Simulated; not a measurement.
# Ba2I2F2, PBE: a self-consistent calculation at fixed positions

Program: an electronic-structure code (development build), plane waves with its own PAW datasets. The cell is strained, with displaced atoms. It was generated, and needn't be a real material.

## Input

Lengths are in Å, energies in eV and positions fractional. Keys for the starting density, mixing and convergence are left out.

```yaml
crystal:
  lattice:
    - [4.660756, -0.121696, -0.096215]
    - [-0.121696, 4.573043, -0.057929]
    - [-0.164604, -0.099103, 8.3244]
  atoms:
    - { symbol: Ba, position: [0.243171, 0.226859, 0.179756] }
    - { symbol: Ba, position: [0.756742, 0.718481, 0.833079] }
    - { symbol: I, position: [0.25089, 0.257778, 0.664117] }
    - { symbol: I, position: [0.763476, 0.749482, 0.347745] }
    - { symbol: F, position: [0.737063, 0.243455, 0.994415] }
    - { symbol: F, position: [0.26504, 0.736546, 0.975051] }
kpoints:
  mp_grid: { grid: [4, 4, 2], shift: [0.5, 0.5, 0.5] }
magnetization:
  spin_polarized: false
scf:
  occupations: { method: fermi_dirac, width: 0.0111 }
  lower_state_search: "off"
hamiltonian:
  pseudopotentials: { kind: paw }
  xc: pbe
basis:
  ecutwfc: 420
```

## Result

- Free energy: -28553.1661 eV per cell, -4758.8610 eV per atom (its zero depends on the PAW datasets)
- Energy extrapolated to zero smearing: -28553.1661 eV per cell
- Valence electrons: 68
- k-points at the start of the run: 16
- Spin: not polarised

Electrons near each atom are the smooth valence density's integral over a sphere (radii in Å: Ba 1.40, I 1.40, F 0.96). The spheres may overlap, only waves up to 11 Å⁻¹ are summed, and the values aren't ionic charges.

| Atom | Electrons |
|---|---|
| Ba 1 | 7.31 |
| Ba 2 | 7.36 |
| I 3 | 15.17 |
| I 4 | 15.15 |
| F 5 | 6.69 |
| F 6 | 6.69 |

Long-wave Fourier components of the smooth valence density, as the integral over the cell of the density times exp(-iG·r), in electrons:

| h k l | d, Å | Re | Im |
|---|---|---|---|
| 0 0 1 | 8.317 | 4.15 | 1.72 |
| 1 0 0 | 4.653 | 0.43 | -0.03 |
| 0 1 0 | 4.567 | -1.30 | -0.04 |
| 0 0 2 | 4.159 | -4.25 | 3.66 |
| 1 0 -1 | 4.134 | -14.1 | 0.80 |
| 0 1 -1 | 4.048 | -11.3 | 1.67 |
| 1 0 1 | 3.991 | 11.1 | -1.30 |
| 0 1 1 | 3.960 | 11.0 | -2.61 |
| 1 -1 0 | 3.350 | 18.6 | -1.09 |
| 1 1 0 | 3.176 | -17.3 | 0.79 |
| 1 0 -2 | 3.167 | 22.7 | 1.46 |
| 1 -1 -1 | 3.119 | -18.3 | 1.28 |
| 0 1 -2 | 3.116 | 26.4 | 2.35 |
| 1 -1 1 | 3.096 | -20.0 | -0.35 |

This state isn't known to be the ground state.
